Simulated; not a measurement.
# Ti2O4, r2SCAN: a self-consistent calculation at fixed positions

Program: an electronic-structure code (development build), plane waves with its own PAW datasets. The cell is strained, with displaced atoms. It was generated, and needn't be a real material.

## Input

Lengths are in Å, energies in eV and positions fractional. Keys for the starting density, mixing and convergence are left out.

```yaml
crystal:
  lattice:
    - [-1.87394981, 1.85225653, 4.65845094]
    - [1.83084302, -1.87567206, 4.65062413]
    - [1.87966908, 1.88139133, -4.66775806]
  atoms:
    - { symbol: Ti, position: [0.99435623, 0.99715637, 0.00016304] }
    - { symbol: Ti, position: [0.73835561, 0.25506738, 0.49641193] }
    - { symbol: O, position: [0.17406537, 0.18833496, 0.00624117] }
    - { symbol: O, position: [0.92612137, 0.40666636, 0.46643399] }
    - { symbol: O, position: [0.58370389, 0.03183416, 0.47332262] }
    - { symbol: O, position: [0.81682015, 0.85603027, 0.01009781] }
kpoints:
  mp_grid: { grid: [5, 5, 7], shift: [0.5, 0.5, 0.5] }
magnetization:
  spin_polarized: false
scf:
  occupations: { method: gaussian, width: 0.2204 }
  lower_state_search: "off"
hamiltonian:
  pseudopotentials: { kind: paw }
  xc: r2scan
basis:
  ecutwfc: 500
```

## Result

- Free energy: -7285.6569 eV per cell, -1214.2762 eV per atom (its zero depends on the PAW datasets)
- Energy extrapolated to zero smearing: -7285.6569 eV per cell
- Valence electrons: 48
- k-points at the start of the run: 88
- Spin: not polarised

Electrons near each atom are the smooth valence density's integral over a sphere (radii in Å: Ti 1.40, O 0.95). The spheres may overlap, only waves up to 11 Å⁻¹ are summed, and the values aren't ionic charges.

| Atom | Electrons |
|---|---|
| Ti 1 | 14.00 |
| Ti 2 | 13.10 |
| O 3 | 5.96 |
| O 4 | 5.99 |
| O 5 | 5.98 |
| O 6 | 6.16 |

Long-wave Fourier components of the smooth valence density, as its integral over the cell times exp(-iG·r), in electrons:

| h k l | d, Å | Re | Im |
|---|---|---|---|
| 1 1 -1 | 4.654 | 0.88 | 0.48 |
| 0 1 -1 | 3.471 | 13.2 | 11.2 |
| 1 0 0 | 3.459 | 11.7 | 12.9 |
| 1 0 -1 | 3.458 | 11.5 | -11.7 |
| 0 1 0 | 3.436 | 13.2 | -12.1 |
| 0 0 1 | 2.636 | 0.16 | -2.15 |
| 1 -1 0 | 2.628 | 0.17 | 2.64 |
| 1 2 -2 | 2.392 | -1.72 | 2.94 |
| 2 1 -2 | 2.391 | -3.92 | -0.98 |
| 2 1 -1 | 2.381 | -0.73 | 2.41 |
| 1 2 -1 | 2.369 | -0.36 | 0.58 |
| 2 2 -2 | 2.327 | 7.52 | 1.19 |
| 1 1 -2 | 2.304 | 2.38 | 1.37 |
| 2 0 -1 | 2.291 | 2.67 | 1.65 |

This state isn't known to be the ground state.
